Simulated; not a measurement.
# Co2O4, PBE +U: a self-consistent calculation at fixed positions

Program: an electronic-structure code (development build), plane waves with its own PAW datasets. The cell is a known structure type with other elements put in, at an estimated volume. It was generated, and needn't be a real material.

## Input

Lengths are in Å, energies in eV and positions fractional. Keys for the starting density, mixing and convergence are left out.

```yaml
crystal:
  lattice:
    - [4.54322512, 0.0, 0.0]
    - [0.0, 4.54322512, 0.0]
    - [0.0, 0.0, 2.98649665]
  atoms:
    - { symbol: Co, position: [0.0, 0.0, 0.0], spin: 5.0 }
    - { symbol: Co, position: [0.5, 0.5, 0.5], spin: 5.0 }
    - { symbol: O, position: [0.304, 0.304, 0.0] }
    - { symbol: O, position: [0.696, 0.696, 0.0] }
    - { symbol: O, position: [0.804, 0.196, 0.5] }
    - { symbol: O, position: [0.196, 0.804, 0.5] }
kpoints:
  mp_grid: { grid: [4, 4, 6], shift: [0.0, 0.0, 0.0] }
magnetization:
  spin_polarized: true
scf:
  occupations: { method: gaussian, width: 0.0997 }
hamiltonian:
  pseudopotentials: { kind: paw }
  xc: pbe
  hubbard:
    projectors: all-electron-ortho-atomic
    sites: [{ species: Co, l: d, u_eff: 2.05 }]
basis:
  ecutwfc: 420
```

## Result

- Free energy: -12513.9474 eV per cell, -2085.6579 eV per atom (its zero depends on the PAW datasets)
- Energy extrapolated to zero smearing: -12513.9418 eV per cell
- Valence electrons: 58
- k-points at the start of the run: 24
- Spin: collinear
- Total spin moment of the cell: about 2.2 μB

Electrons near each atom are the smooth valence density's integral over a sphere (radii in Å: Co 1.39, O 0.95). The spheres may overlap, only waves up to 11 Å⁻¹ are summed, and the values aren't ionic charges. The spin moments are the program's own, from other spheres that don't overlap.

| Atom | Electrons | Spin moment, μB |
|---|---|---|
| Co 1 | 17.32 | 0.64 |
| Co 2 | 17.32 | 0.64 |
| O 3 | 5.53 | 0.20 |
| O 4 | 5.53 | 0.20 |
| O 5 | 5.53 | 0.20 |
| O 6 | 5.53 | 0.20 |

Long-wave Fourier components of the smooth valence density, as the integral over the cell of the density times exp(-iG·r), in electrons:

| h k l | d, Å | Re | Im |
|---|---|---|---|
| 1 1 0 | 3.212 | 27.5 | 0.00 |
| 1 -1 0 | 3.212 | 27.5 | 0.00 |
| 0 1 1 | 2.496 | 17.3 | 0.00 |
| 0 1 -1 | 2.496 | 17.3 | 0.00 |
| 1 0 1 | 2.496 | 17.3 | 0.00 |
| 1 0 -1 | 2.496 | 17.3 | 0.00 |
| 0 2 0 | 2.272 | 10.3 | 0.00 |
| 2 0 0 | 2.272 | 10.3 | 0.00 |
| 1 1 1 | 2.187 | -11.8 | 0.00 |
| 1 1 -1 | 2.187 | -11.8 | 0.00 |
| 1 -1 1 | 2.187 | 11.8 | 0.00 |
| 1 -1 -1 | 2.187 | 11.8 | 0.00 |
| 1 2 0 | 2.032 | 7.19 | 0.00 |
| 1 -2 0 | 2.032 | -7.19 | 0.00 |

This state isn't known to be the ground state.
